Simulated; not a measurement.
# NiO, PBEsol with spin-orbit coupling: a self-consistent calculation at fixed positions

Program: an electronic-structure code (development build), plane waves with its own PAW datasets. The cell is a known structure type with other elements put in, at an estimated volume. It was generated, and needn't be a real material.

## Input

Lengths are in Å, energies in eV and positions fractional. Keys for the starting density, mixing and convergence are left out.

```yaml
crystal:
  lattice:
    - [0.0, 1.931878, 1.931878]
    - [1.931878, 0.0, 1.931878]
    - [1.931878, 1.931878, 0.0]
  atoms:
    - { symbol: Ni, position: [0.0, 0.0, 0.0], spin: 2, spin_axis: [0.70711, 0.70711, 0.0] }
    - { symbol: O, position: [0.5, 0.5, 0.5] }
kpoints:
  mp_grid: { grid: [8, 8, 8], shift: [0.0, 0.0, 0.0] }
magnetization:
  noncollinear: true
  spin_orbit: true
scf:
  occupations: { method: fermi_dirac }
hamiltonian:
  pseudopotentials: { kind: paw_fr }
  xc: pbesol
basis:
  ecutwfc: 420
```

## Result

- Free energy: -6364.1496 eV per cell, -3182.0748 eV per atom (its zero depends on the PAW datasets)
- Energy extrapolated to zero smearing: -6364.1264 eV per cell
- Valence electrons: 24
- k-points at the start of the run: 95
- Spin: spinor wavefunctions
- Total spin moment of the cell: about (0.5, 0.5, 0.0) μB

Electrons near each atom are the smooth valence density's integral over a sphere (radii in Å: Ni 1.38, O 0.95). The spheres may overlap, only waves up to 11 Å⁻¹ are summed, and the values aren't ionic charges. The spin moments are the program's own, under a smooth weight round each atom that overlaps its neighbours', so an atom can show some of a neighbour's spin and they needn't add up to the total.

| Atom | Electrons | Spin moment (x, y, z), μB |
|---|---|---|
| Ni 1 | 19.00 | 0.39, 0.39, 0.00 |
| O 2 | 5.85 | 0.17, 0.17, 0.00 |

Long-wave Fourier components of the smooth valence density, as its integral over the cell times exp(-iG·r), in electrons:

| h k l | d, Å | Re | Im |
|---|---|---|---|
| 0 1 0 | 2.231 | 8.01 | 0.00 |
| 1 0 0 | 2.231 | 8.01 | 0.00 |
| 1 1 1 | 2.231 | 8.01 | 0.00 |
| 0 0 1 | 2.231 | 8.01 | 0.00 |
| 1 1 0 | 1.932 | 13.1 | 0.00 |
| 0 1 1 | 1.932 | 13.1 | 0.00 |
| 1 0 1 | 1.932 | 13.1 | 0.00 |
| 1 2 1 | 1.366 | 8.38 | 0.00 |
| 1 -1 0 | 1.366 | 8.38 | 0.00 |
| 2 1 1 | 1.366 | 8.38 | 0.00 |
| 0 1 -1 | 1.366 | 8.38 | 0.00 |
| 1 0 -1 | 1.366 | 8.38 | 0.00 |
| 1 1 2 | 1.366 | 8.38 | 0.00 |
| 0 2 1 | 1.165 | 4.44 | 0.00 |

This state isn't known to be the ground state.
